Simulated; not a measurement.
# Mn4Co4Si4, PBE: a self-consistent calculation at fixed positions

Program: an electronic-structure code (development build), plane waves with its own PAW datasets. The cell is disordered. It was generated, and needn't be a real material.

## Input

Lengths are in Å, energies in eV and positions fractional. Keys for the starting density, mixing and convergence are left out.

```yaml
crystal:
  lattice:
    - [5.718749, 0.457041, -0.888782]
    - [-0.1782, 4.941269, -0.000213]
    - [-0.347707, 0.573509, 5.42076]
  atoms:
    - { symbol: Mn, position: [0.865986, 0.465693, 0.322168] }
    - { symbol: Mn, position: [0.974658, 0.788212, 0.993939] }
    - { symbol: Mn, position: [0.60159, 0.594801, 0.78907] }
    - { symbol: Mn, position: [0.955247, 0.275315, 0.824092] }
    - { symbol: Co, position: [0.330009, 0.489168, 0.06152] }
    - { symbol: Co, position: [0.138622, 0.655363, 0.645763] }
    - { symbol: Co, position: [0.700369, 0.988558, 0.221718] }
    - { symbol: Co, position: [0.370695, 0.028884, 0.676191] }
    - { symbol: Si, position: [0.086383, 0.060336, 0.323476] }
    - { symbol: Si, position: [0.386409, 0.744003, 0.383766] }
    - { symbol: Si, position: [0.534872, 0.32801, 0.45219] }
    - { symbol: Si, position: [0.309411, 0.039097, 0.05767] }
kpoints:
  mp_grid: { grid: [3, 4, 4], shift: [0.5, 0.0, 0.0] }
magnetization:
  spin_polarized: false
scf:
  occupations: { method: fermi_dirac }
  lower_state_search: "off"
hamiltonian:
  pseudopotentials: { kind: paw }
  xc: pbe
basis:
  ecutwfc: 420
```

## Result

- Free energy: -38637.3729 eV per cell, -3219.7811 eV per atom (its zero depends on the PAW datasets)
- Energy extrapolated to zero smearing: -38637.0593 eV per cell
- Valence electrons: 144
- k-points at the start of the run: 26
- Spin: not polarised

Electrons near each atom are the smooth valence density's integral over a sphere (radii in Å: Mn 1.40, Co 1.39, Si 1.40). The spheres may overlap, only waves up to 11 Å⁻¹ are summed, and the values aren't ionic charges.

| Atom | Electrons |
|---|---|
| Mn 1 | 14.72 |
| Mn 2 | 14.97 |
| Mn 3 | 14.74 |
| Mn 4 | 14.59 |
| Co 5 | 17.26 |
| Co 6 | 17.07 |
| Co 7 | 16.93 |
| Co 8 | 17.33 |
| Si 9 | 4.29 |
| Si 10 | 4.61 |
| Si 11 | 4.15 |
| Si 12 | 4.57 |

Long-wave Fourier components of the smooth valence density, as the integral over the cell of the density times exp(-iG·r), in electrons:

| h k l | d, Å | Re | Im |
|---|---|---|---|
| 1 0 0 | 5.668 | 7.82 | -3.47 |
| 0 0 1 | 5.307 | 13.9 | 12.2 |
| 0 1 0 | 4.905 | -12.4 | 12.8 |
| 1 0 -1 | 4.364 | -17.8 | 2.73 |
| 1 1 0 | 3.839 | -3.82 | 6.54 |
| 0 1 1 | 3.836 | -10.4 | -2.59 |
| 1 -1 0 | 3.591 | -14.4 | 2.23 |
| 1 0 1 | 3.519 | 25.5 | 2.44 |
| 0 1 -1 | 3.406 | -0.58 | 6.58 |
| 1 -1 -1 | 3.337 | 12.0 | 17.2 |
| 1 1 -1 | 3.188 | -13.3 | 11.5 |
| 1 1 1 | 3.038 | 30.7 | 19.6 |
| 2 0 0 | 2.834 | 1.22 | 12.5 |
| 2 0 -1 | 2.755 | -2.18 | -11.6 |

This state isn't known to be the ground state. Spin polarisation was switched off, and a magnetic state may lie much lower.
